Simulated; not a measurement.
# Cu4S8Y4, a composed functional: a self-consistent calculation at fixed positions

Program: an electronic-structure code (development build), plane waves with its own PAW datasets. The cell is a slab in vacuum. It was generated, and needn't be a real material.

## Input

Lengths are in Å, energies in eV and positions fractional. Keys for the starting density, mixing and convergence are left out.

```yaml
crystal:
  lattice:
    - [3.849023, 0.0, 0.0]
    - [0.6402, -13.760636, 0.0]
    - [0.0, 0.0, 22.63547094]
  atoms:
    - { symbol: Cu, position: [0.267676, 0.448425, 0.37551682] }
    - { symbol: Cu, position: [0.806228, 0.057155, 0.51982464] }
    - { symbol: Cu, position: [0.346101, 0.951626, 0.57776344] }
    - { symbol: Cu, position: [0.777384, 0.555971, 0.43638801] }
    - { symbol: S, position: [0.290813, 0.465321, 0.48205839] }
    - { symbol: S, position: [0.853217, 0.04132, 0.62156687] }
    - { symbol: S, position: [0.28336, 0.963743, 0.47579997] }
    - { symbol: S, position: [0.843406, 0.541591, 0.61726316] }
    - { symbol: "Y", position: [0.264171, 0.130491, 0.40350886] }
    - { symbol: "Y", position: [0.82603, 0.362934, 0.54725492] }
    - { symbol: "Y", position: [0.327238, 0.639572, 0.54935858] }
    - { symbol: "Y", position: [0.752888, 0.866762, 0.40826124] }
    - { symbol: S, position: [0.340404, 0.297818, 0.61707158] }
    - { symbol: S, position: [0.795881, 0.203219, 0.47166991] }
    - { symbol: S, position: [0.342682, 0.795761, 0.62448318] }
    - { symbol: S, position: [0.809178, 0.703557, 0.48237975] }
kpoints:
  mp_grid: { grid: [5, 2, 1], shift: [0.5, 0.0, 0.0] }
magnetization:
  spin_polarized: false
scf:
  occupations: { method: cold, width: 0.017 }
  lower_state_search: "off"
hamiltonian:
  pseudopotentials: { kind: paw }
  xc: { exchange: r2scan, correlation: pbesol }
efield:
  axis: 3
  dipole_correction: true
  amplitude: -0.15
basis:
  ecutwfc: 500
```

## Result

- Free energy: -49287.9436 eV per cell, -3080.4965 eV per atom (its zero depends on the PAW datasets)
- Energy extrapolated to zero smearing: -49287.9429 eV per cell
- Valence electrons: 168
- k-points at the start of the run: 6
- Spin: not polarised

Electrons near each atom are the smooth valence density's integral over a sphere (radii in Å: Cu 1.40, S 1.32, Y 1.40). The spheres may overlap, only waves up to 11 Å⁻¹ are summed, and the values aren't ionic charges.

| Atom | Electrons |
|---|---|
| Cu 1 | 18.07 |
| Cu 2 | 18.58 |
| Cu 3 | 18.41 |
| Cu 4 | 18.36 |
| S 5 | 5.46 |
| S 6 | 5.10 |
| S 7 | 5.49 |
| S 8 | 5.22 |
| Y 9 | 8.73 |
| Y 10 | 8.80 |
| Y 11 | 8.83 |
| Y 12 | 8.68 |
| S 13 | 5.21 |
| S 14 | 5.48 |
| S 15 | 5.07 |
| S 16 | 5.52 |

Long-wave Fourier components of the smooth valence density, as its integral over the cell times exp(-iG·r), in electrons:

| h k l | d, Å | Re | Im |
|---|---|---|---|
| 0 0 1 | 22.636 | -145 | -1.74 |
| 0 1 0 | 13.761 | 0.49 | -0.19 |
| 0 1 1 | 11.758 | -7.05 | 17.4 |
| 0 1 -1 | 11.758 | 1.36 | -18.2 |
| 0 0 2 | 11.318 | 89.1 | 2.32 |
| 0 1 2 | 8.741 | 13.4 | -26.9 |
| 0 1 -2 | 8.741 | 3.11 | 29.7 |
| 0 0 3 | 7.545 | -26.2 | -0.87 |
| 0 2 0 | 6.880 | 52.7 | -2.99 |
| 0 1 3 | 6.616 | -14.5 | 27.0 |
| 0 1 -3 | 6.616 | -11.0 | -29.7 |
| 0 2 1 | 6.583 | -46.7 | -0.69 |
| 0 2 -1 | 6.583 | -44.7 | 13.3 |
| 0 2 2 | 5.879 | 32.1 | -5.33 |

This state isn't known to be the ground state.
